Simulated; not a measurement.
# Se4Na4K3, r2SCAN: a self-consistent calculation at fixed positions

Program: an electronic-structure code (development build), plane waves with its own PAW datasets. The cell is a crystal's, with a point defect. It was generated, and needn't be a real material.

## Input

Lengths are in Å, energies in eV and positions fractional. Keys for the starting density, mixing and convergence are left out.

```yaml
crystal:
  lattice:
    - [8.02083, -0.049866, 0.038344]
    - [-0.029791, 4.944835, 0.115307]
    - [0.041141, 0.207083, 8.98273]
  atoms:
    - { symbol: Se, position: [0.218602, 0.259798, 0.399973] }
    - { symbol: Se, position: [0.274109, 0.744739, 0.876248] }
    - { symbol: Se, position: [0.715875, 0.274716, 0.099982] }
    - { symbol: Se, position: [0.775593, 0.744246, 0.604492] }
    - { symbol: Na, position: [0.362246, 0.254123, 0.076998] }
    - { symbol: Na, position: [0.138665, 0.778293, 0.565594] }
    - { symbol: Na, position: [0.858373, 0.24296, 0.404034] }
    - { symbol: Na, position: [0.654303, 0.755608, 0.918613] }
    - { symbol: K, position: [0.505749, 0.255317, 0.682745] }
    - { symbol: K, position: [0.979892, 0.244931, 0.81313] }
    - { symbol: K, position: [0.517109, 0.749851, 0.330385] }
kpoints:
  mp_grid: { grid: [3, 4, 2], shift: [0.0, 0.5, 0.0] }
magnetization:
  spin_polarized: false
scf:
  occupations: { method: fermi_dirac }
  lower_state_search: "off"
hamiltonian:
  pseudopotentials: { kind: paw }
  xc: r2scan
basis:
  ecutwfc: 500
```

## Result

- Free energy: -32506.7578 eV per cell, -2955.1598 eV per atom (its zero depends on the PAW datasets)
- Energy extrapolated to zero smearing: -32506.6133 eV per cell
- Valence electrons: 127
- k-points at the start of the run: 12
- Spin: not polarised

Electrons near each atom are the smooth valence density's integral over a sphere (radii in Å: Se 1.40, Na 1.40, K 1.40). The spheres may overlap, only waves up to 11 Å⁻¹ are summed, and the values aren't ionic charges.

| Atom | Electrons |
|---|---|
| Se 1 | 14.96 |
| Se 2 | 14.93 |
| Se 3 | 14.97 |
| Se 4 | 15.02 |
| Na 5 | 8.21 |
| Na 6 | 8.26 |
| Na 7 | 8.22 |
| Na 8 | 8.24 |
| K 9 | 7.82 |
| K 10 | 7.81 |
| K 11 | 7.82 |

Long-wave Fourier components of the smooth valence density, as its integral over the cell times exp(-iG·r), in electrons:

| h k l | d, Å | Re | Im |
|---|---|---|---|
| 0 0 1 | 8.975 | -5.22 | 8.72 |
| 1 0 0 | 8.020 | -7.59 | 2.71 |
| 1 0 1 | 6.010 | -15.5 | 8.03 |
| 1 0 -1 | 5.951 | -17.1 | -3.67 |
| 0 1 0 | 4.941 | -2.23 | -6.76 |
| 0 0 2 | 4.488 | 15.5 | 7.45 |
| 0 1 1 | 4.416 | -32.1 | -3.03 |
| 0 1 -1 | 4.246 | 27.4 | -6.23 |
| 1 -1 0 | 4.230 | 1.99 | 3.68 |
| 1 1 0 | 4.183 | 1.45 | -6.86 |
| 2 0 0 | 4.010 | -36.4 | -2.30 |
| 1 0 2 | 3.933 | 32.0 | 6.19 |
| 1 0 -2 | 3.900 | -25.0 | -5.77 |
| 1 -1 -1 | 3.879 | -25.0 | 1.11 |

This state isn't known to be the ground state.
